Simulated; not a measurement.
# MgTiCu2F11, a composed functional: a self-consistent calculation at fixed positions

Program: an electronic-structure code (development build), plane waves with its own PAW datasets. The cell is a known structure type with other elements put in, at an estimated volume. It was generated, and needn't be a real material.

## Input

Lengths are in Å, energies in eV and positions fractional. Keys for the starting density, mixing and convergence are left out.

```yaml
crystal:
  lattice:
    - [4.50494794, 3.34604985, 0.0]
    - [4.50494794, -3.34604985, 0.0]
    - [3.40485404, 0.0, -6.91348823]
  atoms:
    - { symbol: Mg, position: [0.0, 0.0, 0.0] }
    - { symbol: Ti, position: [0.0, 0.0, 0.5] }
    - { symbol: Cu, position: [0.50364, 0.50364, 0.76538] }
    - { symbol: Cu, position: [0.49636, 0.49636, 0.23462] }
    - { symbol: F, position: [0.5, 0.5, 0.5] }
    - { symbol: F, position: [0.3301, 0.6699, 0.0] }
    - { symbol: F, position: [0.6699, 0.3301, 0.0] }
    - { symbol: F, position: [0.2504, 0.2504, 0.3503] }
    - { symbol: F, position: [0.7496, 0.7496, 0.6497] }
    - { symbol: F, position: [0.2665, 0.2665, 0.8906] }
    - { symbol: F, position: [0.7335, 0.7335, 0.1094] }
    - { symbol: F, position: [0.2219, 0.8067, 0.6905] }
    - { symbol: F, position: [0.1933, 0.7781, 0.3095] }
    - { symbol: F, position: [0.7781, 0.1933, 0.3095] }
    - { symbol: F, position: [0.8067, 0.2219, 0.6905] }
kpoints:
  mp_grid: { grid: [4, 4, 3], shift: [0.5, 0.5, 0.5] }
magnetization:
  spin_polarized: false
scf:
  occupations: { method: fermi_dirac }
  lower_state_search: "off"
hamiltonian:
  pseudopotentials: { kind: paw }
  xc: { exchange: slater, correlation: lyp }
basis:
  ecutwfc: 420
```

## Result

- Free energy: -26007.5900 eV per cell, -1733.8393 eV per atom (its zero depends on the PAW datasets)
- Energy extrapolated to zero smearing: -26007.3926 eV per cell
- Valence electrons: 137
- k-points at the start of the run: 16
- Spin: not polarised

Electrons near each atom are the smooth valence density's integral over a sphere (radii in Å: Mg 1.40, Ti 1.40, Cu 1.40, F 0.96). The spheres may overlap, only waves up to 11 Å⁻¹ are summed, and the values aren't ionic charges.

| Atom | Electrons |
|---|---|
| Mg 1 | 8.73 |
| Ti 2 | 10.87 |
| Cu 3 | 18.75 |
| Cu 4 | 18.75 |
| F 5 | 6.56 |
| F 6 | 6.61 |
| F 7 | 6.61 |
| F 8 | 6.61 |
| F 9 | 6.61 |
| F 10 | 6.61 |
| F 11 | 6.61 |
| F 12 | 6.62 |
| F 13 | 6.62 |
| F 14 | 6.62 |
| F 15 | 6.62 |

Long-wave Fourier components of the smooth valence density, as its integral over the cell times exp(-iG·r), in electrons:

| h k l | d, Å | Re | Im |
|---|---|---|---|
| 0 0 1 | 6.913 | 1.47 | 0.00 |
| 1 0 0 | 5.155 | -23.3 | 0.00 |
| 0 1 0 | 5.155 | -23.3 | 0.00 |
| 0 1 1 | 4.837 | -9.79 | 0.00 |
| 1 0 1 | 4.837 | -9.79 | 0.00 |
| 1 1 1 | 4.449 | 1.36 | 0.00 |
| 1 1 0 | 4.041 | 65.8 | 0.00 |
| 1 0 -1 | 3.667 | -4.27 | 0.00 |
| 0 1 -1 | 3.667 | -4.27 | 0.00 |
| 1 1 2 | 3.499 | -17.4 | 0.00 |
| 0 0 2 | 3.457 | -15.2 | 0.00 |
| 1 -1 0 | 3.346 | 47.3 | 0.00 |
| 0 1 2 | 3.339 | 49.7 | 0.00 |
| 1 0 2 | 3.339 | 49.7 | 0.00 |

This state isn't known to be the ground state.
